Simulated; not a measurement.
# Ge4Pd2, PBE0: a self-consistent calculation at fixed positions

Program: an electronic-structure code (development build), plane waves with its own PAW datasets. The cell is a known structure type with other elements put in, at an estimated volume. It was generated, and needn't be a real material.

## Input

Lengths are in Å, energies in eV and positions fractional. Keys for the starting density, mixing and convergence are left out.

```yaml
crystal:
  lattice:
    - [3.673857, 0.0, 0.0]
    - [1.836929, -7.25939, 0.0]
    - [0.0, 0.0, -3.646032]
  atoms:
    - { symbol: Ge, position: [0.75, 0.5, 0.75] }
    - { symbol: Ge, position: [0.25, 0.5, 0.25] }
    - { symbol: Pd, position: [0.106, 0.788, 0.75], spin: 1.0 }
    - { symbol: Pd, position: [0.894, 0.212, 0.25], spin: 1.0 }
    - { symbol: Ge, position: [0.441, 0.118, 0.75] }
    - { symbol: Ge, position: [0.559, 0.882, 0.25] }
kpoints:
  mp_grid: { grid: [3, 2, 3], shift: [0, 0, 0] }
magnetization:
  spin_polarized: true
scf:
  occupations: { method: fermi_dirac }
hamiltonian:
  pseudopotentials: { kind: paw }
  xc: pbe0
basis:
  ecutwfc: 420
```

## Result

The hybrid ran on the mesh above. Its free energy and density were then corrected to a 5×3×5 mesh, by adding the change that a PBE run showed between the two meshes.

- Free energy: -31132.2192 eV per cell, -5188.7032 eV per atom (its zero depends on the PAW datasets)
- Valence electrons: 92
- k-points at the start of the run: 8
- Spin: collinear, with every site's spin moment under 0.01 μB

Electrons near each atom are the smooth valence density's integral over a sphere (radii in Å: Ge 1.40, Pd 1.40). The spheres may overlap, only waves up to 11 Å⁻¹ are summed, and the values aren't ionic charges.

| Atom | Electrons |
|---|---|
| Ge 1 | 13.07 |
| Ge 2 | 13.07 |
| Pd 3 | 17.40 |
| Pd 4 | 17.40 |
| Ge 5 | 12.97 |
| Ge 6 | 12.97 |

Long-wave Fourier components of the smooth valence density, as its integral over the cell times exp(-iG·r), in electrons:

| h k l | d, Å | Re | Im |
|---|---|---|---|
| 0 1 0 | 7.259 | 1.05 | 0.00 |
| 0 2 0 | 3.630 | -0.41 | 0.00 |
| 1 0 0 | 3.562 | 1.06 | 0.00 |
| 1 1 0 | 3.562 | 1.07 | 0.00 |
| 0 1 1 | 3.258 | -10.6 | 0.00 |
| 0 1 -1 | 3.258 | 10.6 | 0.00 |
| 1 2 0 | 2.926 | -17.9 | 0.00 |
| 1 -1 0 | 2.926 | -18.0 | 0.00 |
| 0 2 1 | 2.572 | 8.11 | 0.00 |
| 0 2 -1 | 2.572 | -8.11 | 0.00 |
| 1 0 1 | 2.548 | 1.32 | 0.00 |
| 1 0 -1 | 2.548 | -1.32 | 0.00 |
| 1 1 1 | 2.548 | -1.35 | 0.00 |
| 1 1 -1 | 2.548 | 1.35 | 0.00 |

This state isn't known to be the ground state.
